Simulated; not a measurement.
# Nd2Bi4O8Br2, PBE: a self-consistent calculation at fixed positions

Program: an electronic-structure code (development build), plane waves with its own PAW datasets. The cell is a slab in vacuum. It was generated, and needn't be a real material.

## Input

Lengths are in Å, energies in eV and positions fractional. Keys for the starting density, mixing and convergence are left out.

```yaml
crystal:
  lattice:
    - [9.341404, 0.0, 0.0]
    - [0.022122, 3.98504, 0.0]
    - [0.0, 0.0, 16.036038]
  atoms:
    - { symbol: Nd, position: [0.006426, 0.022126, 0.180356] }
    - { symbol: Nd, position: [0.006507, 0.100752, 0.427788] }
    - { symbol: Bi, position: [0.728048, 0.518287, 0.056327] }
    - { symbol: Bi, position: [0.716137, 0.604661, 0.30368] }
    - { symbol: Bi, position: [0.280394, 0.50218, 0.061935] }
    - { symbol: Bi, position: [0.285127, 0.573957, 0.303436] }
    - { symbol: O, position: [0.840938, 0.545725, 0.188123] }
    - { symbol: O, position: [0.852189, 0.612676, 0.425689] }
    - { symbol: O, position: [0.829042, 0.012755, 0.064581] }
    - { symbol: O, position: [0.849899, 0.080391, 0.308985] }
    - { symbol: O, position: [0.163275, 0.546331, 0.182457] }
    - { symbol: O, position: [0.17897, 0.60464, 0.42631] }
    - { symbol: O, position: [0.163226, 0.030571, 0.057236] }
    - { symbol: O, position: [0.158114, 0.078284, 0.304395] }
    - { symbol: Br, position: [0.506834, 0.046494, 0.179429] }
    - { symbol: Br, position: [0.504066, 0.122013, 0.427528] }
kpoints:
  mp_grid: { grid: [2, 5, 1], shift: [0.0, 0.0, 0.0] }
magnetization:
  spin_polarized: false
scf:
  occupations: { method: fermi_dirac }
  lower_state_search: "off"
hamiltonian:
  pseudopotentials: { kind: paw }
  xc: pbe
basis:
  ecutwfc: 420
```

## Result

- Free energy: -74356.6050 eV per cell, -4647.2878 eV per atom (its zero depends on the PAW datasets)
- Energy extrapolated to zero smearing: -74355.9767 eV per cell
- Valence electrons: 150
- k-points at the start of the run: 6
- Spin: not polarised

Electrons near each atom are the smooth valence density's integral over a sphere (radii in Å: Nd 1.40, Bi 1.40, O 0.95, Br 1.40). The spheres may overlap, only waves up to 11 Å⁻¹ are summed, and the values aren't ionic charges.

| Atom | Electrons |
|---|---|
| Nd 1 | 11.44 |
| Nd 2 | 11.39 |
| Bi 3 | 12.66 |
| Bi 4 | 12.62 |
| Bi 5 | 12.66 |
| Bi 6 | 12.66 |
| O 7 | 5.62 |
| O 8 | 5.53 |
| O 9 | 5.60 |
| O 10 | 5.61 |
| O 11 | 5.66 |
| O 12 | 5.53 |
| O 13 | 5.57 |
| O 14 | 5.63 |
| Br 15 | 6.04 |
| Br 16 | 5.98 |

Long-wave Fourier components of the smooth valence density, as its integral over the cell times exp(-iG·r), in electrons:

| h k l | d, Å | Re | Im |
|---|---|---|---|
| 0 0 1 | 16.036 | 8.65 | -97.3 |
| 1 0 0 | 9.341 | 26.7 | -1.13 |
| 1 0 1 | 8.072 | -5.46 | -17.0 |
| 1 0 -1 | 8.072 | -3.67 | 18.5 |
| 0 0 2 | 8.018 | -2.94 | -0.57 |
| 1 0 2 | 6.084 | -0.55 | 0.50 |
| 1 0 -2 | 6.084 | -0.52 | -0.25 |
| 0 0 3 | 5.345 | 13.4 | -32.4 |
| 2 0 0 | 4.671 | -30.5 | 0.07 |
| 1 0 3 | 4.639 | -10.5 | -6.89 |
| 1 0 -3 | 4.639 | -9.04 | 9.36 |
| 2 0 1 | 4.484 | -20.1 | 18.5 |
| 2 0 -1 | 4.484 | -20.2 | -18.9 |
| 2 0 2 | 4.036 | -1.24 | 2.93 |

This state isn't known to be the ground state.
